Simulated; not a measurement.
# In4As4H2, a composed functional: a self-consistent calculation at fixed positions

Program: an electronic-structure code (development build), plane waves with its own PAW datasets. The cell is a known structure type with other elements put in, then strained and with its atoms displaced. It was generated, and needn't be a real material.

## Input

Lengths are in Å, energies in eV and positions fractional. Keys for the starting density, mixing and convergence are left out.

```yaml
crystal:
  lattice:
    - [3.908883, -0.018037, -0.014695]
    - [-1.970062, 3.341406, 0.045467]
    - [-0.062793, 0.188091, 16.443376]
  atoms:
    - { symbol: In, position: [0.35487, 0.666657, 0.167697] }
    - { symbol: In, position: [0.658622, 0.341144, 0.665966] }
    - { symbol: In, position: [0.336083, 0.657925, 0.332757] }
    - { symbol: In, position: [0.63351, 0.317802, 0.823424] }
    - { symbol: As, position: [0.328732, 0.649426, 0.600368] }
    - { symbol: As, position: [0.664428, 0.340206, 0.104539] }
    - { symbol: As, position: [0.341237, 0.685752, 0.89596] }
    - { symbol: As, position: [0.643336, 0.326572, 0.403154] }
    - { symbol: H, position: [0.011938, 0.010143, 0.996514] }
    - { symbol: H, position: [0.982374, 0.997638, 0.50578] }
kpoints:
  mp_grid: { grid: [5, 5, 2], shift: [0.0, 0.0, 0.5] }
magnetization:
  spin_polarized: false
scf:
  occupations: { method: fermi_dirac }
  lower_state_search: "off"
hamiltonian:
  pseudopotentials: { kind: paw }
  xc: { exchange: { pbe: 0.72, rpw86: 0.28 }, correlation: pbe }
basis:
  ecutwfc: 420
```

## Result

- Free energy: -41930.9058 eV per cell, -4193.0906 eV per atom (its zero depends on the PAW datasets)
- Energy extrapolated to zero smearing: -41930.7829 eV per cell
- Valence electrons: 114
- k-points at the start of the run: 25
- Spin: not polarised

Electrons near each atom are the smooth valence density's integral over a sphere (radii in Å: In 1.40, As 1.40, H 0.66). The spheres may overlap, only waves up to 11 Å⁻¹ are summed, and the values aren't ionic charges.

| Atom | Electrons |
|---|---|
| In 1 | 11.78 |
| In 2 | 11.81 |
| In 3 | 11.71 |
| In 4 | 11.75 |
| As 5 | 14.15 |
| As 6 | 14.17 |
| As 7 | 14.06 |
| As 8 | 14.08 |
| H 9 | 0.45 |
| H 10 | 0.45 |

Long-wave Fourier components of the smooth valence density, as its integral over the cell times exp(-iG·r), in electrons:

| h k l | d, Å | Re | Im |
|---|---|---|---|
| 0 0 1 | 16.440 | -1.40 | 0.57 |
| 0 0 2 | 8.220 | -6.76 | -1.09 |
| 0 0 3 | 5.480 | -2.44 | -1.58 |
| 0 0 4 | 4.110 | -54.2 | -0.02 |
| 1 -1 0 | 3.385 | -32.2 | -0.79 |
| 1 0 0 | 3.358 | -41.2 | -1.33 |
| 0 1 0 | 3.332 | -36.4 | -0.49 |
| 1 -1 -1 | 3.327 | -4.42 | 1.05 |
| 1 -1 1 | 3.304 | 2.79 | -0.84 |
| 1 0 1 | 3.293 | -1.61 | 0.22 |
| 0 0 5 | 3.288 | 2.39 | 0.50 |
| 1 0 -1 | 3.287 | 1.68 | 0.35 |
| 0 1 1 | 3.280 | 4.84 | 2.32 |
| 0 1 -1 | 3.251 | -0.41 | 0.97 |

This state isn't known to be the ground state.
